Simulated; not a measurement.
# OH2, r2SCAN: a self-consistent calculation at fixed positions

Program: an electronic-structure code (development build), plane waves with its own PAW datasets. The system is an isolated atom, molecule or cluster in a periodic box.

## Input

Lengths are in Å, energies in eV and positions fractional. Keys for the starting density, mixing and convergence are left out.

```yaml
crystal:
  lattice:
    - [9.698477, 0.0, 0.0]
    - [0.0, 9.737905, 0.0]
    - [0.0, 0.0, 9.213985]
  atoms:
    - { symbol: O, position: [0.51931288, 0.466262667, 0.467654666] }
    - { symbol: H, position: [0.444292753, 0.442493874, 0.532345334] }
    - { symbol: H, position: [0.555707247, 0.557506126, 0.501266583] }
kpoints:
  mp_grid: { grid: [1, 1, 1], shift: [0.0, 0.0, 0.0] }
magnetization:
  spin_polarized: false
scf:
  occupations: { method: fermi_dirac }
  lower_state_search: "off"
hamiltonian:
  pseudopotentials: { kind: paw }
  xc: r2scan
basis:
  ecutwfc: 500
```

## Result

- Free energy: -600.3170 eV per cell, -200.1057 eV per atom (its zero depends on the PAW datasets)
- Energy extrapolated to zero smearing: -600.3170 eV per cell
- Valence electrons: 8
- k-points at the start of the run: 1
- Spin: not polarised

Electrons near each atom are the smooth valence density's integral over a sphere (radii in Å: O 0.95, H 0.66). The spheres may overlap, only waves up to 11 Å⁻¹ are summed, and the values aren't ionic charges.

| Atom | Electrons |
|---|---|
| O 1 | 5.94 |
| H 2 | 1.05 |
| H 3 | 0.96 |

Long-wave Fourier components of the smooth valence density, as its integral over the cell times exp(-iG·r), in electrons:

| h k l | d, Å | Re | Im |
|---|---|---|---|
| 0 1 0 | 9.738 | -7.49 | -1.34 |
| 1 0 0 | 9.698 | -7.58 | 0.77 |
| 0 0 1 | 9.214 | -7.51 | -1.15 |
| 1 1 0 | 6.872 | 7.15 | 0.56 |
| 1 -1 0 | 6.872 | 7.05 | -2.01 |
| 0 1 1 | 6.693 | 6.82 | 2.34 |
| 0 1 -1 | 6.693 | 7.25 | 0.17 |
| 1 0 1 | 6.680 | 7.29 | 0.37 |
| 1 0 -1 | 6.680 | 6.96 | -1.84 |
| 1 1 1 | 5.508 | -6.67 | -1.60 |
| 1 1 -1 | 5.508 | -6.78 | 0.57 |
| 1 -1 1 | 5.508 | -6.99 | 0.89 |
| 1 -1 -1 | 5.508 | -6.28 | 2.89 |
| 0 2 0 | 4.869 | 6.14 | 2.35 |

This state isn't known to be the ground state.
